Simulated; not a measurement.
# Zr2As2Rh, PBE0: a self-consistent calculation at fixed positions

Program: an electronic-structure code (development build), plane waves with its own PAW datasets. The cell is a known structure type with other elements put in, at an estimated volume. It was generated, and needn't be a real material.

## Input

Lengths are in Å, energies in eV and positions fractional. Keys for the starting density, mixing and convergence are left out.

```yaml
crystal:
  lattice:
    - [4.246492, 0.0, 0.0]
    - [-2.123246, 3.677572, 0.0]
    - [0.0, 0.0, 6.808476]
  atoms:
    - { symbol: Zr, position: [0.3333, 0.6667, 0.36944] }
    - { symbol: Zr, position: [0.6667, 0.3333, 0.63056] }
    - { symbol: As, position: [0.3333, 0.6667, 0.76793] }
    - { symbol: As, position: [0.6667, 0.3333, 0.23207] }
    - { symbol: Rh, position: [0.0, 0.0, 0.0] }
kpoints:
  mp_grid: { grid: [3, 3, 2], shift: [0, 0, 0] }
magnetization:
  spin_polarized: false
scf:
  occupations: { method: fermi_dirac }
hamiltonian:
  pseudopotentials: { kind: paw }
  xc: pbe0
basis:
  ecutwfc: 420
```

## Result

The hybrid ran on the mesh above. Its free energy and density were then corrected to a 5×5×3 mesh, by adding the change that a PBE run showed between the two meshes.

- Free energy: -24491.7357 eV per cell, -4898.3471 eV per atom (its zero depends on the PAW datasets)
- Valence electrons: 71
- k-points at the start of the run: 8
- Spin: not polarised

Electrons near each atom are the smooth valence density's integral over a sphere (radii in Å: Zr 1.40, As 1.40, Rh 1.40). The spheres may overlap, only waves up to 11 Å⁻¹ are summed, and the values aren't ionic charges.

| Atom | Electrons |
|---|---|
| Zr 1 | 10.15 |
| Zr 2 | 10.15 |
| As 3 | 14.30 |
| As 4 | 14.30 |
| Rh 5 | 15.91 |

Long-wave Fourier components of the smooth valence density, as its integral over the cell times exp(-iG·r), in electrons:

| h k l | d, Å | Re | Im |
|---|---|---|---|
| 0 0 1 | 6.809 | 4.57 | 0.00 |
| 0 1 0 | 3.678 | -6.13 | 0.00 |
| 1 0 0 | 3.678 | -6.13 | 0.00 |
| 1 -1 0 | 3.678 | -6.16 | 0.00 |
| 0 0 2 | 3.404 | -10.1 | 0.00 |
| 1 0 1 | 3.236 | 24.8 | 0.00 |
| 1 0 -1 | 3.236 | 4.48 | 0.00 |
| 0 1 1 | 3.236 | 4.48 | 0.00 |
| 0 1 -1 | 3.236 | 24.8 | 0.00 |
| 1 -1 1 | 3.236 | 4.49 | 0.00 |
| 1 -1 -1 | 3.236 | 24.8 | 0.00 |
| 0 1 2 | 2.498 | 6.59 | 0.00 |
| 0 1 -2 | 2.498 | 29.1 | 0.00 |
| 1 0 2 | 2.498 | 29.1 | 0.00 |

This state isn't known to be the ground state.
